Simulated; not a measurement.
# InF2, r2SCAN: a self-consistent calculation at fixed positions

Program: an electronic-structure code (development build), plane waves with its own PAW datasets. The system is an isolated atom, molecule or cluster in a periodic box.

## Input

Lengths are in Å, energies in eV and positions fractional. Keys for the starting density, mixing and convergence are left out.

```yaml
crystal:
  lattice:
    - [10.269841, 0.0, 0.0]
    - [0.0, 8.708488, 0.0]
    - [0.0, 0.0, 9.075663]
  atoms:
    - { symbol: In, position: [0.514087183, 0.566119919, 0.501726706] }
    - { symbol: F, position: [0.36791603, 0.456442692, 0.583673462] }
    - { symbol: F, position: [0.63208397, 0.433880081, 0.416326538] }
kpoints:
  mp_grid: { grid: [1, 1, 1], shift: [0.0, 0.0, 0.0] }
magnetization:
  spin_polarized: false
scf:
  occupations: { method: gaussian, width: 0.1022 }
  lower_state_search: "off"
hamiltonian:
  pseudopotentials: { kind: paw }
  xc: r2scan
basis:
  ecutwfc: 500
```

## Result

- Free energy: -7229.3423 eV per cell, -2409.7808 eV per atom (its zero depends on the PAW datasets)
- Energy extrapolated to zero smearing: -7229.3135 eV per cell
- Valence electrons: 27
- k-points at the start of the run: 1
- Spin: not polarised

Electrons near each atom are the smooth valence density's integral over a sphere (radii in Å: In 1.40, F 0.96). The spheres may overlap, only waves up to 11 Å⁻¹ are summed, and the values aren't ionic charges.

| Atom | Electrons |
|---|---|
| In 1 | 11.77 |
| F 2 | 6.70 |
| F 3 | 6.75 |

Long-wave Fourier components of the smooth valence density, as its integral over the cell times exp(-iG·r), in electrons:

| h k l | d, Å | Re | Im |
|---|---|---|---|
| 1 0 0 | 10.270 | -21.3 | 1.02 |
| 0 0 1 | 9.076 | -23.8 | 0.14 |
| 0 1 0 | 8.709 | -23.7 | -0.10 |
| 1 0 1 | 6.801 | 24.2 | -1.10 |
| 1 0 -1 | 6.801 | 13.8 | -0.83 |
| 1 1 0 | 6.642 | 18.9 | -1.92 |
| 1 -1 0 | 6.642 | 18.3 | 0.69 |
| 0 1 1 | 6.284 | 20.5 | -0.69 |
| 0 1 -1 | 6.284 | 21.5 | -0.14 |
| 1 1 1 | 5.360 | -21.2 | 0.75 |
| 1 1 -1 | 5.360 | -12.5 | 3.64 |
| 1 -1 1 | 5.360 | -21.5 | 0.93 |
| 1 -1 -1 | 5.360 | -11.4 | -2.85 |
| 2 0 0 | 5.135 | 8.77 | -1.78 |

This state isn't known to be the ground state.
